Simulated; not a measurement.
# Y4O8Cu4, a composed functional: a self-consistent calculation at fixed positions

Program: an electronic-structure code (development build), plane waves with its own PAW datasets. The cell is a slab in vacuum. It was generated, and needn't be a real material.

## Input

Lengths are in Å, energies in eV and positions fractional. Keys for the starting density, mixing and convergence are left out.

```yaml
crystal:
  lattice:
    - [11.895115, 0.0, 0.0]
    - [0.16764, -6.305645, 0.0]
    - [0.0, 0.0, 15.562273]
  atoms:
    - { symbol: "Y", position: [0.007631, 0.255795, 0.05395] }
    - { symbol: "Y", position: [0.005751, 0.72863, 0.170653] }
    - { symbol: "Y", position: [0.498578, 0.224064, 0.059158] }
    - { symbol: "Y", position: [0.493137, 0.737761, 0.172614] }
    - { symbol: O, position: [0.091429, 0.926637, 0.063197] }
    - { symbol: O, position: [0.088668, 0.416173, 0.174892] }
    - { symbol: O, position: [0.583539, 0.578256, 0.056274] }
    - { symbol: O, position: [0.590928, 0.063124, 0.172517] }
    - { symbol: O, position: [0.422981, 0.900301, 0.057987] }
    - { symbol: O, position: [0.397714, 0.409326, 0.174887] }
    - { symbol: O, position: [0.910873, 0.569509, 0.044373] }
    - { symbol: O, position: [0.900704, 0.074879, 0.168616] }
    - { symbol: Cu, position: [0.252886, 0.916376, 0.070058] }
    - { symbol: Cu, position: [0.232874, 0.380754, 0.178136] }
    - { symbol: Cu, position: [0.751432, 0.585608, 0.056735] }
    - { symbol: Cu, position: [0.734665, 0.059734, 0.171046] }
kpoints:
  mp_grid: { grid: [2, 3, 1], shift: [0.5, 0.5, 0.0] }
magnetization:
  spin_polarized: false
scf:
  occupations: { method: cold, width: 0.0141 }
  lower_state_search: "off"
hamiltonian:
  pseudopotentials: { kind: paw }
  xc: { exchange: rpbe, correlation: pbe }
basis:
  ecutwfc: 420
```

## Result

- Free energy: -46504.1702 eV per cell, -2906.5106 eV per atom (its zero depends on the PAW datasets)
- Energy extrapolated to zero smearing: -46504.1702 eV per cell
- Valence electrons: 168
- k-points at the start of the run: 3
- Spin: not polarised

Electrons near each atom are the smooth valence density's integral over a sphere (radii in Å: Y 1.40, O 0.95, Cu 1.40). The spheres may overlap, only waves up to 11 Å⁻¹ are summed, and the values aren't ionic charges.

| Atom | Electrons |
|---|---|
| Y 1 | 8.77 |
| Y 2 | 8.77 |
| Y 3 | 8.76 |
| Y 4 | 8.81 |
| O 5 | 5.61 |
| O 6 | 5.72 |
| O 7 | 5.56 |
| O 8 | 5.70 |
| O 9 | 5.62 |
| O 10 | 5.56 |
| O 11 | 5.59 |
| O 12 | 5.53 |
| Cu 13 | 18.46 |
| Cu 14 | 18.99 |
| Cu 15 | 18.50 |
| Cu 16 | 19.03 |

Long-wave Fourier components of the smooth valence density, as its integral over the cell times exp(-iG·r), in electrons:

| h k l | d, Å | Re | Im |
|---|---|---|---|
| 0 0 1 | 15.562 | 115 | -103 |
| 1 0 0 | 11.891 | -0.27 | -1.10 |
| 1 0 1 | 9.448 | -3.11 | 1.47 |
| 1 0 -1 | 9.448 | 2.96 | 0.41 |
| 0 0 2 | 7.781 | 12.7 | -118 |
| 1 0 2 | 6.511 | -2.08 | 5.12 |
| 1 0 -2 | 6.511 | 2.68 | 3.51 |
| 0 1 0 | 6.306 | 3.02 | -0.32 |
| 2 0 0 | 5.946 | -16.2 | -6.31 |
| 0 1 1 | 5.844 | -5.33 | 2.49 |
| 0 1 -1 | 5.844 | 8.74 | 10.1 |
| 1 1 0 | 5.633 | -11.6 | -2.26 |
| 2 0 1 | 5.554 | -16.2 | 9.80 |
| 2 0 -1 | 5.554 | -3.99 | -14.9 |

This state isn't known to be the ground state.
